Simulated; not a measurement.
# Ca2Ni2Ga4, PBE with spin-orbit coupling: a self-consistent calculation at fixed positions

Program: an electronic-structure code (development build), plane waves with its own PAW datasets. The cell is strained, with displaced atoms. It was generated, and needn't be a real material.

## Input

Lengths are in Å, energies in eV and positions fractional. Keys for the starting density, mixing and convergence are left out.

```yaml
crystal:
  lattice:
    - [4.059966, 0.024307, -0.001201]
    - [1.998942, -5.015869, 0.10911]
    - [0.00206, 0.147338, -7.049669]
  atoms:
    - { symbol: Ca, position: [0.447905, 0.098211, 0.253395] }
    - { symbol: Ca, position: [0.520481, 0.895843, 0.7505] }
    - { symbol: Ni, position: [0.256741, 0.438063, 0.7449], spin: 2, spin_axis: [0.00029, 0.0209, -0.99978] }
    - { symbol: Ni, position: [0.712621, 0.565297, 0.219464], spin: 2, spin_axis: [0.00029, 0.0209, -0.99978] }
    - { symbol: Ga, position: [0.176528, 0.674462, 0.450832] }
    - { symbol: Ga, position: [0.868087, 0.323481, 0.919015] }
    - { symbol: Ga, position: [0.884252, 0.287913, 0.543981] }
    - { symbol: Ga, position: [0.146927, 0.681349, 0.039609] }
kpoints:
  mp_grid: { grid: [5, 4, 3], shift: [0.5, 0.0, 0.0] }
magnetization:
  noncollinear: true
  spin_orbit: true
scf:
  occupations: { method: fermi_dirac }
hamiltonian:
  pseudopotentials: { kind: paw_fr }
  xc: pbe
basis:
  ecutwfc: 420
```

## Result

- Free energy: -30449.6848 eV per cell, -3806.2106 eV per atom (its zero depends on the PAW datasets)
- Energy extrapolated to zero smearing: -30449.6208 eV per cell
- Valence electrons: 108
- k-points at the start of the run: 60
- Spin: spinor wavefunctions, with every site's spin moment under 0.01 μB

Electrons near each atom are the smooth valence density's integral over a sphere (radii in Å: Ca 1.40, Ni 1.38, Ga 1.40). The spheres may overlap, only waves up to 11 Å⁻¹ are summed, and the values aren't ionic charges.

| Atom | Electrons |
|---|---|
| Ca 1 | 8.53 |
| Ca 2 | 8.59 |
| Ni 3 | 17.90 |
| Ni 4 | 17.72 |
| Ga 5 | 12.04 |
| Ga 6 | 12.26 |
| Ga 7 | 12.09 |
| Ga 8 | 12.15 |

Long-wave Fourier components of the smooth valence density, as its integral over the cell times exp(-iG·r), in electrons:

| h k l | d, Å | Re | Im |
|---|---|---|---|
| 0 0 1 | 7.045 | 1.68 | 2.83 |
| 0 1 0 | 5.024 | -34.8 | -0.22 |
| 0 1 -1 | 4.176 | -19.9 | 4.42 |
| 0 1 1 | 4.010 | 12.3 | 2.47 |
| 1 0 0 | 3.780 | 8.13 | -4.67 |
| 1 1 0 | 3.748 | -0.57 | -3.43 |
| 0 0 2 | 3.522 | -10.6 | -1.88 |
| 1 0 1 | 3.354 | 15.4 | 8.80 |
| 1 1 -1 | 3.331 | 8.83 | -0.20 |
| 1 0 -1 | 3.309 | -15.7 | -0.81 |
| 1 1 1 | 3.288 | -13.9 | -3.79 |
| 0 1 -2 | 2.944 | 1.16 | -0.83 |
| 0 1 2 | 2.828 | 7.88 | 4.65 |
| 1 -1 0 | 2.599 | -24.8 | 6.26 |

This state isn't known to be the ground state.
